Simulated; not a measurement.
# Ti6Hg2, a composed functional: a self-consistent calculation at fixed positions

Program: an electronic-structure code (development build), plane waves with its own PAW datasets. The cell is strained, with displaced atoms. It was generated, and needn't be a real material.

## Input

Lengths are in Å, energies in eV and positions fractional. Keys for the starting density, mixing and convergence are left out.

```yaml
crystal:
  lattice:
    - [5.105959, -0.02037, -0.006913]
    - [-0.02037, 5.158091, 0.010757]
    - [-0.006913, 0.010757, 5.151136]
  atoms:
    - { symbol: Ti, position: [0.223079, 0.982964, 0.501408] }
    - { symbol: Ti, position: [0.493667, 0.720334, 0.997242] }
    - { symbol: Ti, position: [0.738435, 0.981301, 0.495828] }
    - { symbol: Ti, position: [0.492018, 0.242529, 0.015703] }
    - { symbol: Ti, position: [0.00812, 0.508225, 0.738936] }
    - { symbol: Ti, position: [0.979367, 0.477317, 0.238664] }
    - { symbol: Hg, position: [0.998839, 0.001277, 0.999306] }
    - { symbol: Hg, position: [0.513204, 0.494895, 0.487816] }
kpoints:
  mp_grid: { grid: [4, 4, 4], shift: [0.0, 0.5, 0.5] }
magnetization:
  spin_polarized: false
scf:
  occupations: { method: fermi_dirac, width: 0.0125 }
  lower_state_search: "off"
hamiltonian:
  pseudopotentials: { kind: paw }
  xc: { exchange: r2scan, correlation: pbe }
basis:
  ecutwfc: 500
```

## Result

- Free energy: -42677.3836 eV per cell, -5334.6729 eV per atom (its zero depends on the PAW datasets)
- Energy extrapolated to zero smearing: -42677.3810 eV per cell
- Valence electrons: 112
- k-points at the start of the run: 32
- Spin: not polarised

Electrons near each atom are the smooth valence density's integral over a sphere (radii in Å: Ti 1.40, Hg 1.40). The spheres may overlap, only waves up to 11 Å⁻¹ are summed, and the values aren't ionic charges.

| Atom | Electrons |
|---|---|
| Ti 1 | 10.94 |
| Ti 2 | 10.94 |
| Ti 3 | 10.95 |
| Ti 4 | 10.94 |
| Ti 5 | 10.93 |
| Ti 6 | 10.97 |
| Hg 7 | 18.99 |
| Hg 8 | 19.01 |

Long-wave Fourier components of the smooth valence density, as its integral over the cell times exp(-iG·r), in electrons:

| h k l | d, Å | Re | Im |
|---|---|---|---|
| 0 1 0 | 5.158 | -1.38 | 0.50 |
| 0 0 1 | 5.151 | 0.02 | -2.20 |
| 1 0 0 | 5.106 | 0.94 | 1.52 |
| 0 1 1 | 3.652 | 8.20 | -0.89 |
| 1 -1 0 | 3.643 | 14.0 | -1.42 |
| 0 1 -1 | 3.637 | 13.4 | -2.64 |
| 1 0 -1 | 3.631 | 9.24 | -3.76 |
| 1 0 1 | 3.621 | 12.9 | 0.10 |
| 1 1 0 | 3.614 | 14.0 | -1.80 |
| 1 -1 -1 | 2.981 | 1.01 | 2.46 |
| 1 -1 1 | 2.968 | -0.18 | 0.70 |
| 1 1 1 | 2.960 | -1.26 | -0.56 |
| 1 1 -1 | 2.957 | 2.02 | 1.35 |
| 0 2 0 | 2.579 | 34.5 | 1.65 |

This state isn't known to be the ground state.
